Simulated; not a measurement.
# Pt5Li, r2SCAN: a self-consistent calculation at fixed positions

Program: an electronic-structure code (development build), plane waves with its own PAW datasets. The cell is a slab in vacuum. It was generated, and needn't be a real material.

## Input

Lengths are in Å, energies in eV and positions fractional. Keys for the starting density, mixing and convergence are left out.

```yaml
crystal:
  lattice:
    - [5.063083, 0.0, 0.0]
    - [2.580385, -4.645262, 0.0]
    - [0.0, 0.0, 18.99482023]
  atoms:
    - { symbol: Pt, position: [0.026126, 0.484044, 0.55250959] }
    - { symbol: Pt, position: [0.536874, 0.950039, 0.54608604] }
    - { symbol: Pt, position: [0.525684, 0.544082, 0.54627216] }
    - { symbol: Pt, position: [0.728542, 0.654734, 0.44749042] }
    - { symbol: Pt, position: [0.363735, 0.323305, 0.44800265] }
    - { symbol: Li, position: [0.030422, 0.908825, 0.45900009] }
kpoints:
  mp_grid: { grid: [4, 4, 1], shift: [0.5, 0.0, 0.0] }
magnetization:
  spin_polarized: false
scf:
  occupations: { method: gaussian, width: 0.1141 }
  lower_state_search: "off"
hamiltonian:
  pseudopotentials: { kind: paw }
  xc: r2scan
efield:
  axis: 3
  dipole_correction: true
basis:
  ecutwfc: 500
```

## Result

- Free energy: -62881.0803 eV per cell, -10480.1800 eV per atom (its zero depends on the PAW datasets)
- Energy extrapolated to zero smearing: -62881.0584 eV per cell
- Valence electrons: 93
- k-points at the start of the run: 8
- Spin: not polarised

Electrons near each atom are the smooth valence density's integral over a sphere (radii in Å: Pt 1.40, Li 1.40). The spheres may overlap, only waves up to 11 Å⁻¹ are summed, and the values aren't ionic charges.

| Atom | Electrons |
|---|---|
| Pt 1 | 17.34 |
| Pt 2 | 17.56 |
| Pt 3 | 17.63 |
| Pt 4 | 17.35 |
| Pt 5 | 17.03 |
| Li 6 | 2.70 |

Long-wave Fourier components of the smooth valence density, as its integral over the cell times exp(-iG·r), in electrons:

| h k l | d, Å | Re | Im |
|---|---|---|---|
| 0 0 1 | 18.995 | -87.3 | 3.74 |
| 0 0 2 | 9.497 | 71.3 | -6.98 |
| 0 0 3 | 6.332 | -48.7 | 9.30 |
| 0 0 4 | 4.749 | 23.9 | -10.5 |
| 0 1 0 | 4.645 | -27.0 | 7.19 |
| 0 1 1 | 4.512 | 23.3 | -7.29 |
| 0 1 -1 | 4.512 | 27.1 | -6.38 |
| 1 1 0 | 4.465 | -29.2 | -1.78 |
| 1 0 0 | 4.426 | -22.5 | 6.08 |
| 1 1 1 | 4.347 | 30.4 | 1.48 |
| 1 1 -1 | 4.347 | 24.2 | 1.96 |
| 1 0 1 | 4.311 | 21.5 | -6.06 |
| 1 0 -1 | 4.311 | 21.2 | -5.40 |
| 0 1 2 | 4.173 | -16.7 | 6.69 |

This state isn't known to be the ground state.
